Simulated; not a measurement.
# Ni2Ti2O6, r2SCAN: a self-consistent calculation at fixed positions

Program: an electronic-structure code (development build), plane waves with its own PAW datasets. The cell is strained, with displaced atoms. It was generated, and needn't be a real material.

## Input

Lengths are in Å, energies in eV and positions fractional. Keys for the starting density, mixing and convergence are left out.

```yaml
crystal:
  lattice:
    - [2.514158, 4.352321, -0.005086]
    - [-2.50539, 4.347258, -0.006429]
    - [-0.001695, -2.905934, 4.603457]
  atoms:
    - { symbol: Ni, position: [0.337388, 0.382411, 0.042065] }
    - { symbol: Ni, position: [0.685476, 0.597744, 0.944183] }
    - { symbol: Ti, position: [0.156802, 0.153319, 0.450327] }
    - { symbol: Ti, position: [0.874369, 0.856336, 0.538367] }
    - { symbol: O, position: [0.573144, 0.903036, 0.720568] }
    - { symbol: O, position: [0.238333, 0.567448, 0.719495] }
    - { symbol: O, position: [0.94294, 0.213686, 0.720737] }
    - { symbol: O, position: [0.457123, 0.078301, 0.260117] }
    - { symbol: O, position: [0.784146, 0.456158, 0.264815] }
    - { symbol: O, position: [0.019091, 0.752441, 0.22341] }
kpoints:
  mp_grid: { grid: [4, 4, 4], shift: [0.0, 0.5, 0.0] }
magnetization:
  spin_polarized: false
scf:
  occupations: { method: fermi_dirac }
  lower_state_search: "off"
hamiltonian:
  pseudopotentials: { kind: paw }
  xc: r2scan
basis:
  ecutwfc: 500
```

## Result

- Free energy: -20115.7947 eV per cell, -2011.5795 eV per atom (its zero depends on the PAW datasets)
- Energy extrapolated to zero smearing: -20115.6466 eV per cell
- Valence electrons: 96
- k-points at the start of the run: 32
- Spin: not polarised

Electrons near each atom are the smooth valence density's integral over a sphere (radii in Å: Ni 1.38, Ti 1.40, O 0.95). The spheres may overlap, only waves up to 11 Å⁻¹ are summed, and the values aren't ionic charges.

| Atom | Electrons |
|---|---|
| Ni 1 | 17.60 |
| Ni 2 | 18.08 |
| Ti 3 | 11.57 |
| Ti 4 | 12.60 |
| O 5 | 5.66 |
| O 6 | 5.78 |
| O 7 | 5.88 |
| O 8 | 5.69 |
| O 9 | 5.79 |
| O 10 | 5.80 |

Long-wave Fourier components of the smooth valence density, as the integral over the cell of the density times exp(-iG·r), in electrons:

| h k l | d, Å | Re | Im |
|---|---|---|---|
| 0 0 1 | 4.600 | 9.05 | 0.47 |
| 1 1 -1 | 4.152 | -6.83 | -2.99 |
| 1 0 0 | 4.149 | -1.10 | 1.95 |
| 0 1 0 | 4.141 | -12.8 | -0.42 |
| 1 0 -1 | 3.682 | -14.3 | 1.69 |
| 0 1 -1 | 3.679 | -23.0 | 0.08 |
| 1 1 0 | 3.675 | -14.2 | 1.48 |
| 1 1 -2 | 2.706 | -26.2 | 3.74 |
| 1 0 1 | 2.702 | -24.8 | 0.48 |
| 0 1 1 | 2.699 | -33.0 | -0.81 |
| 2 1 -1 | 2.513 | 25.9 | -6.47 |
| 1 -1 0 | 2.510 | 25.2 | -3.10 |
| 1 2 -1 | 2.509 | 20.9 | -0.96 |
| 1 0 -2 | 2.332 | 4.51 | -0.59 |

This state isn't known to be the ground state. Spin polarisation was switched off, and a magnetic state may lie much lower.
